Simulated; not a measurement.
# Bi4S4Br4, r2SCAN: a self-consistent calculation at fixed positions

Program: an electronic-structure code (development build), plane waves with its own PAW datasets. The cell is strained, with displaced atoms. It was generated, and needn't be a real material.

## Input

Lengths are in Å, energies in eV and positions fractional. Keys for the starting density, mixing and convergence are left out.

```yaml
crystal:
  lattice:
    - [8.106913, -0.16262, 0.146998]
    - [-0.196685, 9.123736, -0.38156]
    - [0.073499, -0.157738, 3.994649]
  atoms:
    - { symbol: Bi, position: [0.141272, 0.118662, 0.260002] }
    - { symbol: Bi, position: [0.86307, 0.857957, 0.795342] }
    - { symbol: Bi, position: [0.637543, 0.356121, 0.236777] }
    - { symbol: Bi, position: [0.342864, 0.656467, 0.790788] }
    - { symbol: S, position: [0.822671, 0.024144, 0.197933] }
    - { symbol: S, position: [0.202778, 0.973475, 0.756757] }
    - { symbol: S, position: [0.307331, 0.46616, 0.251762] }
    - { symbol: S, position: [0.723985, 0.543216, 0.734597] }
    - { symbol: Br, position: [0.487598, 0.820559, 0.267815] }
    - { symbol: Br, position: [0.530886, 0.16636, 0.716533] }
    - { symbol: Br, position: [0.985442, 0.687236, 0.237234] }
    - { symbol: Br, position: [0.009264, 0.304545, 0.755063] }
kpoints:
  mp_grid: { grid: [3, 2, 5], shift: [0.5, 0.5, 0.0] }
magnetization:
  spin_polarized: false
scf:
  occupations: { method: fermi_dirac }
  lower_state_search: "off"
hamiltonian:
  pseudopotentials: { kind: paw }
  xc: r2scan
basis:
  ecutwfc: 500
```

## Result

- Free energy: -64440.4594 eV per cell, -5370.0383 eV per atom (its zero depends on the PAW datasets)
- Energy extrapolated to zero smearing: -64440.4587 eV per cell
- Valence electrons: 112
- k-points at the start of the run: 15
- Spin: not polarised

Electrons near each atom are the smooth valence density's integral over a sphere (radii in Å: Bi 1.40, S 1.32, Br 1.40). The spheres may overlap, only waves up to 11 Å⁻¹ are summed, and the values aren't ionic charges.

| Atom | Electrons |
|---|---|
| Bi 1 | 12.83 |
| Bi 2 | 12.99 |
| Bi 3 | 12.64 |
| Bi 4 | 12.66 |
| S 5 | 5.67 |
| S 6 | 5.52 |
| S 7 | 5.29 |
| S 8 | 5.28 |
| Br 9 | 6.20 |
| Br 10 | 6.18 |
| Br 11 | 6.19 |
| Br 12 | 6.16 |

Long-wave Fourier components of the smooth valence density, as its integral over the cell times exp(-iG·r), in electrons:

| h k l | d, Å | Re | Im |
|---|---|---|---|
| 0 1 0 | 9.096 | 4.04 | 2.48 |
| 1 0 0 | 8.098 | 2.43 | -0.31 |
| 1 -1 0 | 6.170 | 14.5 | -2.72 |
| 1 1 0 | 5.933 | 18.0 | -0.23 |
| 0 2 0 | 4.548 | -5.09 | -0.80 |
| 2 0 0 | 4.049 | -4.36 | 0.92 |
| 1 -2 0 | 4.034 | 25.3 | 0.15 |
| 0 0 1 | 3.983 | 5.60 | -0.44 |
| 1 2 0 | 3.900 | -20.6 | -2.59 |
| 0 1 -1 | 3.761 | 17.4 | 3.88 |
| 2 -1 0 | 3.755 | 32.1 | 1.11 |
| 2 1 0 | 3.646 | -27.1 | -2.86 |
| 1 0 1 | 3.623 | 1.52 | 2.93 |
| 0 1 1 | 3.546 | -16.3 | 4.09 |

This state isn't known to be the ground state.
